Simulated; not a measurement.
# Ba2Ti2O6, r2SCAN: a self-consistent calculation at fixed positions

Program: an electronic-structure code (development build), plane waves with its own PAW datasets. The cell matches entry 9016084 of the Crystallography Open Database, at 1.002 times its volume per atom.

## Input

Lengths are in Å, energies in eV and positions fractional. Keys for the starting density, mixing and convergence are left out.

```yaml
crystal:
  lattice:
    - [-3.98613853, 2.83850163, 2.8472561]
    - [0.0, -2.83850163, 2.8472561]
    - [-3.98613853, -2.83850163, -2.8472561]
  atoms:
    - { symbol: Ba, position: [0.0, 0.0, 0.0] }
    - { symbol: Ba, position: [0.5, 0.0, 0.5] }
    - { symbol: Ti, position: [0.00395, 0.5079, 0.49605] }
    - { symbol: Ti, position: [0.50395, 0.5079, 0.99605] }
    - { symbol: O, position: [0.24605, 0.4921, 0.75395] }
    - { symbol: O, position: [0.74605, 0.4921, 0.25395] }
    - { symbol: O, position: [0.001255, 0.99371, 0.498745] }
    - { symbol: O, position: [0.501255, 0.99371, 0.998745] }
    - { symbol: O, position: [0.246855, 0.50251, 0.253145] }
    - { symbol: O, position: [0.746855, 0.50251, 0.753145] }
kpoints:
  mp_grid: { grid: [3, 5, 3], shift: [0.5, 0.0, 0.5] }
magnetization:
  spin_polarized: false
scf:
  occupations: { method: fermi_dirac }
hamiltonian:
  pseudopotentials: { kind: paw }
  xc: r2scan
basis:
  ecutwfc: 500
```

## Result

- Free energy: -20367.5912 eV per cell, -2036.7591 eV per atom (its zero depends on the PAW datasets)
- Energy extrapolated to zero smearing: -20367.5912 eV per cell
- Valence electrons: 80
- k-points at the start of the run: 16
- Spin: not polarised

Electrons near each atom are the smooth valence density's integral over a sphere (radii in Å: Ba 1.40, Ti 1.40, O 0.95). The spheres may overlap, only waves up to 11 Å⁻¹ are summed, and the values aren't ionic charges.

| Atom | Electrons |
|---|---|
| Ba 1 | 7.44 |
| Ba 2 | 7.44 |
| Ti 3 | 11.63 |
| Ti 4 | 11.63 |
| O 5 | 5.74 |
| O 6 | 5.74 |
| O 7 | 5.74 |
| O 8 | 5.74 |
| O 9 | 5.74 |
| O 10 | 5.74 |

Long-wave Fourier components of the smooth valence density, as its integral over the cell times exp(-iG·r), in electrons:

| h k l | d, Å | Re | Im |
|---|---|---|---|
| 0 1 0 | 4.020 | -17.0 | 0.94 |
| 1 0 -1 | 4.020 | -17.0 | 0.94 |
| 1 0 1 | 3.986 | -17.0 | 0.00 |
| 1 1 -1 | 2.847 | 10.9 | -0.95 |
| 1 -1 -1 | 2.838 | 11.0 | 0.00 |
| 0 0 2 | 2.831 | 10.9 | 1.62 |
| 1 1 1 | 2.831 | 10.9 | -1.62 |
| 2 0 0 | 2.831 | 10.9 | -1.62 |
| 1 -1 1 | 2.831 | 10.9 | 1.62 |
| 0 1 -2 | 2.317 | 14.3 | 2.24 |
| 2 1 0 | 2.317 | 14.3 | 2.24 |
| 0 1 2 | 2.312 | 14.2 | 0.00 |
| 2 -1 0 | 2.312 | 14.2 | 0.00 |
| 0 2 0 | 2.010 | 29.8 | -0.02 |

This state isn't known to be the ground state.
